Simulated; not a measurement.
# Co2Ga2O6, a composed functional: a self-consistent calculation at fixed positions

Program: an electronic-structure code (development build), plane waves with its own PAW datasets. The cell is a known structure type with other elements put in, at an estimated volume. It was generated, and needn't be a real material.

## Input

Lengths are in Å, energies in eV and positions fractional. Keys for the starting density, mixing and convergence are left out.

```yaml
crystal:
  lattice:
    - [4.66054, 0.0, 0.0]
    - [-2.33027, 4.036152, 0.0]
    - [-2.33027, 1.345384, 4.783606]
  atoms:
    - { symbol: Co, position: [0.0, 0.0, 0.0] }
    - { symbol: Co, position: [0.5, 0.5, 0.5] }
    - { symbol: Ga, position: [0.25, 0.75, 0.75] }
    - { symbol: Ga, position: [0.75, 0.25, 0.25] }
    - { symbol: O, position: [0.94064, 0.75, 0.75] }
    - { symbol: O, position: [0.25, 0.44064, 0.75] }
    - { symbol: O, position: [0.55936, 0.05936, 0.75] }
    - { symbol: O, position: [0.05936, 0.25, 0.25] }
    - { symbol: O, position: [0.75, 0.55936, 0.25] }
    - { symbol: O, position: [0.44064, 0.94064, 0.25] }
kpoints:
  mp_grid: { grid: [5, 5, 4], shift: [0.0, 0.0, 0.0] }
magnetization:
  spin_polarized: false
scf:
  occupations: { method: fermi_dirac }
  lower_state_search: "off"
hamiltonian:
  pseudopotentials: { kind: paw }
  xc: { exchange: r2scan, correlation: pbesol }
total_charge: 1
basis:
  ecutwfc: 500
```

## Result

- Free energy: -21275.0746 eV per cell, -2127.5075 eV per atom (its zero depends on the PAW datasets)
- Energy extrapolated to zero smearing: -21274.9806 eV per cell
- Valence electrons: 95
- k-points at the start of the run: 33
- Spin: not polarised

Electrons near each atom are the smooth valence density's integral over a sphere (radii in Å: Co 1.39, Ga 1.40, O 0.95). The spheres may overlap, only waves up to 11 Å⁻¹ are summed, and the values aren't ionic charges.

| Atom | Electrons |
|---|---|
| Co 1 | 16.79 |
| Co 2 | 16.79 |
| Ga 3 | 17.81 |
| Ga 4 | 17.81 |
| O 5 | 6.07 |
| O 6 | 6.07 |
| O 7 | 6.07 |
| O 8 | 6.07 |
| O 9 | 6.07 |
| O 10 | 6.07 |

Long-wave Fourier components of the smooth valence density, as its integral over the cell times exp(-iG·r), in electrons:

| h k l | d, Å | Re | Im |
|---|---|---|---|
| 0 1 1 | 3.518 | 4.53 | 0.00 |
| 1 -1 0 | 3.518 | 4.53 | 0.00 |
| 1 0 -1 | 3.518 | 4.53 | 0.00 |
| 0 1 -1 | 2.682 | 42.4 | 0.00 |
| 1 0 1 | 2.682 | 42.4 | 0.00 |
| 1 -1 -2 | 2.682 | 42.4 | 0.00 |
| 0 0 2 | 2.392 | -16.8 | 0.00 |
| 1 1 0 | 2.330 | 26.0 | 0.00 |
| 1 -2 -1 | 2.330 | 26.0 | 0.00 |
| 2 -1 -1 | 2.330 | 26.0 | 0.00 |
| 1 1 1 | 2.095 | -16.6 | 0.00 |
| 1 1 -1 | 2.095 | 16.6 | 0.00 |
| 1 -2 0 | 2.095 | -16.6 | 0.00 |
| 1 -2 -2 | 2.095 | 16.6 | 0.00 |

This state isn't known to be the ground state.
